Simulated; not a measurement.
# La2Co2AlC, r2SCAN +U: a self-consistent calculation at fixed positions

Program: an electronic-structure code (development build), plane waves with its own PAW datasets. The cell matches entry 7713548 of the Crystallography Open Database, at 1.010 times its volume per atom.

## Input

Lengths are in Å, energies in eV and positions fractional. Keys for the starting density, mixing and convergence are left out.

```yaml
crystal:
  lattice:
    - [-2.098777, 3.067883, 4.560116]
    - [4.197554, 0.0, 0.0]
    - [2.098777, 3.067883, -4.560116]
  atoms:
    - { symbol: La, position: [0.18923, 0.68923, 0.81077] }
    - { symbol: La, position: [0.81077, 0.31077, 0.18923] }
    - { symbol: Co, position: [0.29332, 0.0, 0.29332] }
    - { symbol: Co, position: [0.70668, 0.0, 0.70668] }
    - { symbol: Al, position: [0.5, 0.5, 0.5] }
    - { symbol: C, position: [0.0, 0.0, 0.0] }
kpoints:
  mp_grid: { grid: [4, 5, 4], shift: [0.5, 0.5, 0.5] }
magnetization:
  spin_polarized: false
scf:
  occupations: { method: fermi_dirac }
  lower_state_search: "off"
hamiltonian:
  pseudopotentials: { kind: paw }
  xc: r2scan
  hubbard:
    projectors: all-electron-ortho-atomic
    sites: [{ species: Co, l: d, u_eff: 6.94 }]
basis:
  ecutwfc: 500
```

## Result

- Free energy: -23575.4395 eV per cell, -3929.2399 eV per atom (its zero depends on the PAW datasets)
- Energy extrapolated to zero smearing: -23575.3700 eV per cell
- Valence electrons: 63
- k-points at the start of the run: 26
- Spin: not polarised

Electrons near each atom are the smooth valence density's integral over a sphere (radii in Å: La 1.40, Co 1.39, Al 1.40, C 1.06). The spheres may overlap, only waves up to 11 Å⁻¹ are summed, and the values aren't ionic charges.

| Atom | Electrons |
|---|---|
| La 1 | 8.18 |
| La 2 | 8.18 |
| Co 3 | 17.27 |
| Co 4 | 17.27 |
| Al 5 | 2.23 |
| C 6 | 3.91 |

Eigenvalues of the Hubbard occupation matrices (for one spin):

- Co 3 3d: 0.70 0.77 0.78 0.88 0.91
- Co 4 3d: 0.70 0.77 0.78 0.88 0.91

Long-wave Fourier components of the smooth valence density, as its integral over the cell times exp(-iG·r), in electrons:

| h k l | d, Å | Re | Im |
|---|---|---|---|
| 0 0 1 | 5.091 | -1.14 | 0.00 |
| 1 0 0 | 5.091 | -1.14 | 0.00 |
| 1 0 -1 | 4.560 | 25.0 | 0.00 |
| 0 1 0 | 3.813 | 25.9 | 0.00 |
| 1 -1 -1 | 3.813 | 25.9 | 0.00 |
| 0 1 1 | 3.464 | -13.7 | 0.00 |
| 1 -1 0 | 3.464 | -13.7 | 0.00 |
| 1 0 1 | 3.068 | -10.8 | 0.00 |
| 0 1 -1 | 2.759 | 0.89 | 0.00 |
| 1 1 0 | 2.759 | 0.89 | 0.00 |
| 1 -1 -2 | 2.759 | 0.89 | 0.00 |
| 2 -1 -1 | 2.759 | 0.89 | 0.00 |
| 1 0 -2 | 2.724 | -10.7 | 0.00 |
| 2 0 -1 | 2.724 | -10.7 | 0.00 |

A later search on this cell and these settings reached a lower state, so the state above isn't the ground state.
